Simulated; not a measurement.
# B4COCl6, PBE: a self-consistent calculation at fixed positions

Program: an electronic-structure code (development build), plane waves with its own PAW datasets. The cell is disordered. It was generated, and needn't be a real material.

## Input

Lengths are in Å, energies in eV and positions fractional. Keys for the starting density, mixing and convergence are left out.

```yaml
crystal:
  lattice:
    - [6.122497, -0.140913, 0.113221]
    - [0.68182, 6.709804, 0.773221]
    - [0.238141, 0.392229, 7.248471]
  atoms:
    - { symbol: B, position: [0.681537, 0.943644, 0.607981] }
    - { symbol: B, position: [0.333827, 0.474731, 0.37119] }
    - { symbol: B, position: [0.317604, 0.914781, 0.944654] }
    - { symbol: B, position: [0.469248, 0.507408, 0.992238] }
    - { symbol: C, position: [0.743205, 0.609959, 0.38789] }
    - { symbol: O, position: [0.733511, 0.396413, 0.721363] }
    - { symbol: Cl, position: [0.524551, 0.103321, 0.226594] }
    - { symbol: Cl, position: [0.095236, 0.878554, 0.320623] }
    - { symbol: Cl, position: [0.100537, 0.158536, 0.617963] }
    - { symbol: Cl, position: [0.119786, 0.601508, 0.713096] }
    - { symbol: Cl, position: [0.978861, 0.333845, 0.168317] }
    - { symbol: Cl, position: [0.81095, 0.795497, 0.99968] }
kpoints:
  mp_grid: { grid: [3, 3, 3], shift: [0.0, 0.0, 0.5] }
magnetization:
  spin_polarized: false
scf:
  occupations: { method: fermi_dirac }
  lower_state_search: "off"
hamiltonian:
  pseudopotentials: { kind: paw }
  xc: pbe
basis:
  ecutwfc: 420
```

## Result

- Free energy: -7889.7447 eV per cell, -657.4787 eV per atom (its zero depends on the PAW datasets)
- Energy extrapolated to zero smearing: -7889.5392 eV per cell
- Valence electrons: 64
- k-points at the start of the run: 14
- Spin: not polarised

Electrons near each atom are the smooth valence density's integral over a sphere (radii in Å: B 1.15, C 1.06, O 0.95, Cl 1.28). The spheres may overlap, only waves up to 11 Å⁻¹ are summed, and the values aren't ionic charges.

| Atom | Electrons |
|---|---|
| B 1 | 1.71 |
| B 2 | 1.74 |
| B 3 | 1.74 |
| B 4 | 1.75 |
| C 5 | 2.74 |
| O 6 | 5.14 |
| Cl 7 | 5.99 |
| Cl 8 | 5.93 |
| Cl 9 | 5.94 |
| Cl 10 | 5.94 |
| Cl 11 | 5.92 |
| Cl 12 | 5.97 |

Long-wave Fourier components of the smooth valence density, as its integral over the cell times exp(-iG·r), in electrons:

| h k l | d, Å | Re | Im |
|---|---|---|---|
| 0 0 1 | 7.152 | -0.99 | -2.83 |
| 0 1 0 | 6.672 | -1.32 | 0.04 |
| 1 0 0 | 6.101 | 10.4 | 2.84 |
| 0 1 1 | 5.344 | -0.64 | -4.15 |
| 1 0 1 | 4.729 | -3.80 | 7.27 |
| 1 1 0 | 4.674 | -2.53 | -1.76 |
| 1 0 -1 | 4.559 | -2.54 | 1.74 |
| 0 1 -1 | 4.517 | 0.52 | 10.4 |
| 1 -1 0 | 4.348 | -1.37 | -5.44 |
| 1 1 1 | 4.203 | -1.89 | 5.68 |
| 1 -1 -1 | 3.860 | 0.42 | 2.20 |
| 1 1 -1 | 3.675 | -5.79 | -0.55 |
| 1 -1 1 | 3.587 | -2.27 | 0.77 |
| 0 0 2 | 3.576 | -9.64 | -5.93 |

This state isn't known to be the ground state.
